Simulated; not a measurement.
# Cm2Cl6, r2SCAN: a self-consistent calculation at fixed positions

Program: an electronic-structure code (development build), plane waves with its own PAW datasets. The cell is strained, with displaced atoms. It was generated, and needn't be a real material.

## Input

Lengths are in Å, energies in eV and positions fractional. Keys for the starting density, mixing and convergence are left out.

```yaml
crystal:
  lattice:
    - [3.781775, 6.372604, -0.048873]
    - [-3.698996, 6.324812, -0.094215]
    - [0.025733, -0.046883, 4.138267]
  atoms:
    - { symbol: Cm, position: [0.342574, 0.323711, 0.237485] }
    - { symbol: Cm, position: [0.67264, 0.665633, 0.742416] }
    - { symbol: Cl, position: [0.394881, 0.918157, 0.236407] }
    - { symbol: Cl, position: [0.081704, 0.31461, 0.734388] }
    - { symbol: Cl, position: [0.7054, 0.37537, 0.239755] }
    - { symbol: Cl, position: [0.612627, 0.080022, 0.755337] }
    - { symbol: Cl, position: [0.907828, 0.697942, 0.262087] }
    - { symbol: Cl, position: [0.297838, 0.607252, 0.764445] }
kpoints:
  mp_grid: { grid: [3, 3, 4], shift: [0.5, 0.5, 0.0] }
magnetization:
  spin_polarized: true
scf:
  occupations: { method: fermi_dirac }
hamiltonian:
  pseudopotentials: { kind: paw }
  xc: r2scan
basis:
  ecutwfc: 500
```

## Result

- Free energy: -38920.1383 eV per cell, -4865.0173 eV per atom (its zero depends on the PAW datasets)
- Energy extrapolated to zero smearing: -38920.1383 eV per cell
- Valence electrons: 78
- k-points at the start of the run: 19
- Spin: collinear
- Total spin moment of the cell: about 14.0 μB

Electrons near each atom are the smooth valence density's integral over a sphere (radii in Å: Cm 1.40, Cl 1.28). The spheres may overlap, only waves up to 11 Å⁻¹ are summed, and the values aren't ionic charges. The spin moments are the program's own, from other spheres that don't overlap.

| Atom | Electrons | Spin moment, μB |
|---|---|---|
| Cm 1 | 15.20 | 6.72 |
| Cm 2 | 15.19 | 6.72 |
| Cl 3 | 6.30 | 0.00 |
| Cl 4 | 6.29 | 0.00 |
| Cl 5 | 6.28 | 0.00 |
| Cl 6 | 6.31 | 0.00 |
| Cl 7 | 6.30 | 0.00 |
| Cl 8 | 6.28 | 0.00 |

Long-wave Fourier components of the smooth valence density, as its integral over the cell times exp(-iG·r), in electrons:

| h k l | d, Å | Re | Im |
|---|---|---|---|
| 1 0 0 | 6.482 | -17.8 | 1.33 |
| 0 1 0 | 6.408 | -17.0 | -0.74 |
| 1 1 0 | 6.347 | -19.1 | 0.82 |
| 0 0 1 | 4.137 | 0.88 | 0.02 |
| 1 -1 0 | 3.740 | 11.9 | -1.25 |
| 2 1 0 | 3.704 | 13.6 | -1.50 |
| 1 2 0 | 3.662 | 12.6 | -0.35 |
| 0 1 -1 | 3.511 | 12.8 | 0.25 |
| 1 1 -1 | 3.502 | -10.7 | 1.50 |
| 1 0 -1 | 3.489 | 10.0 | -2.46 |
| 1 0 1 | 3.486 | -12.9 | -0.32 |
| 0 1 1 | 3.441 | -12.4 | -2.18 |
| 1 1 1 | 3.430 | 12.1 | 0.74 |
| 2 0 0 | 3.241 | -11.1 | 1.24 |

This state isn't known to be the ground state. An open f shell has many self-consistent states, and a run often ends in a higher one.
